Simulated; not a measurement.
# H4Y2Se2LuRb, a composed functional: a self-consistent calculation at fixed positions

Program: an electronic-structure code (development build), plane waves with its own PAW datasets. The cell is a stack of two films. It was generated, and needn't be a real material.

## Input

Lengths are in Å, energies in eV and positions fractional. Keys for the starting density, mixing and convergence are left out.

```yaml
crystal:
  lattice:
    - [3.84294, -0.118862, -0.017274]
    - [1.818533, 3.268464, -0.061667]
    - [-0.067426, -0.239012, 15.489908]
  atoms:
    - { symbol: H, position: [0.242543, 0.156411, 0.135153] }
    - { symbol: H, position: [0.493314, 0.505443, 0.30619] }
    - { symbol: H, position: [0.49931, 0.592842, 0.026288] }
    - { symbol: H, position: [0.844031, 0.926398, 0.222743] }
    - { symbol: "Y", position: [0.913723, 0.892536, 0.095706] }
    - { symbol: "Y", position: [0.171328, 0.260329, 0.270129] }
    - { symbol: Se, position: [0.239464, 0.205212, 0.681117] }
    - { symbol: Se, position: [0.580952, 0.494744, 0.474033] }
    - { symbol: Lu, position: [0.86491, 0.876258, 0.586347] }
    - { symbol: Rb, position: [0.544248, 0.565013, 0.871862] }
kpoints:
  mp_grid: { grid: [5, 5, 2], shift: [0.0, 0.0, 0.0] }
magnetization:
  spin_polarized: false
scf:
  occupations: { method: cold, width: 0.0103 }
  lower_state_search: "off"
hamiltonian:
  pseudopotentials: { kind: paw }
  xc: { exchange: { pbe: 0.59, slater: 0.41 }, correlation: lyp }
basis:
  ecutwfc: 420
```

## Result

- Free energy: -36278.8999 eV per cell, -3627.8900 eV per atom (its zero depends on the PAW datasets)
- Energy extrapolated to zero smearing: -36278.8998 eV per cell
- Valence electrons: 92
- k-points at the start of the run: 26
- Spin: not polarised

Electrons near each atom are the smooth valence density's integral over a sphere (radii in Å: H 0.66, Y 1.40, Se 1.40, Lu 1.40, Rb 1.40). The spheres may overlap, only waves up to 11 Å⁻¹ are summed, and the values aren't ionic charges.

| Atom | Electrons |
|---|---|
| H 1 | 0.70 |
| H 2 | 0.69 |
| H 3 | 0.63 |
| H 4 | 0.71 |
| Y 5 | 8.93 |
| Y 6 | 8.87 |
| Se 7 | 15.24 |
| Se 8 | 15.08 |
| Lu 9 | 23.03 |
| Rb 10 | 7.48 |

Long-wave Fourier components of the smooth valence density, as its integral over the cell times exp(-iG·r), in electrons:

| h k l | d, Å | Re | Im |
|---|---|---|---|
| 0 0 1 | 15.483 | -28.4 | 11.3 |
| 0 0 2 | 7.742 | 8.41 | -27.1 |
| 0 0 3 | 5.161 | -1.18 | 15.2 |
| 0 0 4 | 3.871 | -6.67 | -4.56 |
| 1 0 0 | 3.416 | 4.64 | 6.70 |
| 1 0 1 | 3.341 | -0.18 | -8.66 |
| 1 0 -1 | 3.331 | -0.57 | -9.04 |
| 0 1 0 | 3.322 | 3.96 | 0.99 |
| 0 1 -1 | 3.269 | 1.30 | -6.90 |
| 1 1 0 | 3.237 | -0.22 | 8.55 |
| 0 1 1 | 3.227 | -1.60 | 5.27 |
| 1 1 -1 | 3.184 | 3.42 | -0.44 |
| 1 1 1 | 3.153 | -3.53 | -12.5 |
| 1 0 2 | 3.134 | -2.04 | 1.38 |

This state isn't known to be the ground state.
